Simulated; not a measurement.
# CaMg2Sb2, PBE: a self-consistent calculation at fixed positions

Program: an electronic-structure code (development build), plane waves with its own PAW datasets. The cell matches entry 7221200 of the Crystallography Open Database, at 1.008 times its volume per atom.

## Input

Lengths are in Å, energies in eV and positions fractional. Keys for the starting density, mixing and convergence are left out.

```yaml
crystal:
  lattice:
    - [4.672862, 0.0, 0.0]
    - [-2.336431, 4.046819, 0.0]
    - [0.0, 0.0, 7.600922]
  atoms:
    - { symbol: Ca, position: [0.0, 0.0, 0.0] }
    - { symbol: Mg, position: [0.3333, 0.6667, 0.6315] }
    - { symbol: Mg, position: [0.6667, 0.3333, 0.3685] }
    - { symbol: Sb, position: [0.3333, 0.6667, 0.246] }
    - { symbol: Sb, position: [0.6667, 0.3333, 0.754] }
kpoints:
  mp_grid: { grid: [5, 5, 3], shift: [0.0, 0.0, 0.5] }
magnetization:
  spin_polarized: false
scf:
  occupations: { method: fermi_dirac }
  lower_state_search: "off"
hamiltonian:
  pseudopotentials: { kind: paw }
  xc: pbe
basis:
  ecutwfc: 420
```

## Result

- Free energy: -18637.0511 eV per cell, -3727.4102 eV per atom (its zero depends on the PAW datasets)
- Energy extrapolated to zero smearing: -18637.0507 eV per cell
- Valence electrons: 60
- k-points at the start of the run: 24
- Spin: not polarised

Electrons near each atom are the smooth valence density's integral over a sphere (radii in Å: Ca 1.40, Mg 1.40, Sb 1.40). The spheres may overlap, only waves up to 11 Å⁻¹ are summed, and the values aren't ionic charges.

| Atom | Electrons |
|---|---|
| Ca 1 | 8.36 |
| Mg 2 | 8.90 |
| Mg 3 | 8.90 |
| Sb 4 | 13.27 |
| Sb 5 | 13.27 |

Long-wave Fourier components of the smooth valence density, as its integral over the cell times exp(-iG·r), in electrons:

| h k l | d, Å | Re | Im |
|---|---|---|---|
| 0 0 1 | 7.601 | -3.02 | 0.00 |
| 0 1 0 | 4.047 | -12.1 | 0.00 |
| 1 0 0 | 4.047 | -12.1 | 0.00 |
| 1 -1 0 | 4.047 | -12.2 | 0.00 |
| 0 0 2 | 3.800 | -15.9 | 0.00 |
| 0 1 1 | 3.572 | 19.2 | 0.00 |
| 0 1 -1 | 3.572 | 3.19 | 0.00 |
| 1 0 1 | 3.572 | 3.19 | 0.00 |
| 1 0 -1 | 3.572 | 19.2 | 0.00 |
| 1 -1 1 | 3.572 | 19.2 | 0.00 |
| 1 -1 -1 | 3.572 | 3.20 | 0.00 |
| 0 1 2 | 2.770 | 26.5 | 0.00 |
| 0 1 -2 | 2.770 | 1.57 | 0.00 |
| 1 0 2 | 2.770 | 1.57 | 0.00 |

This state isn't known to be the ground state.
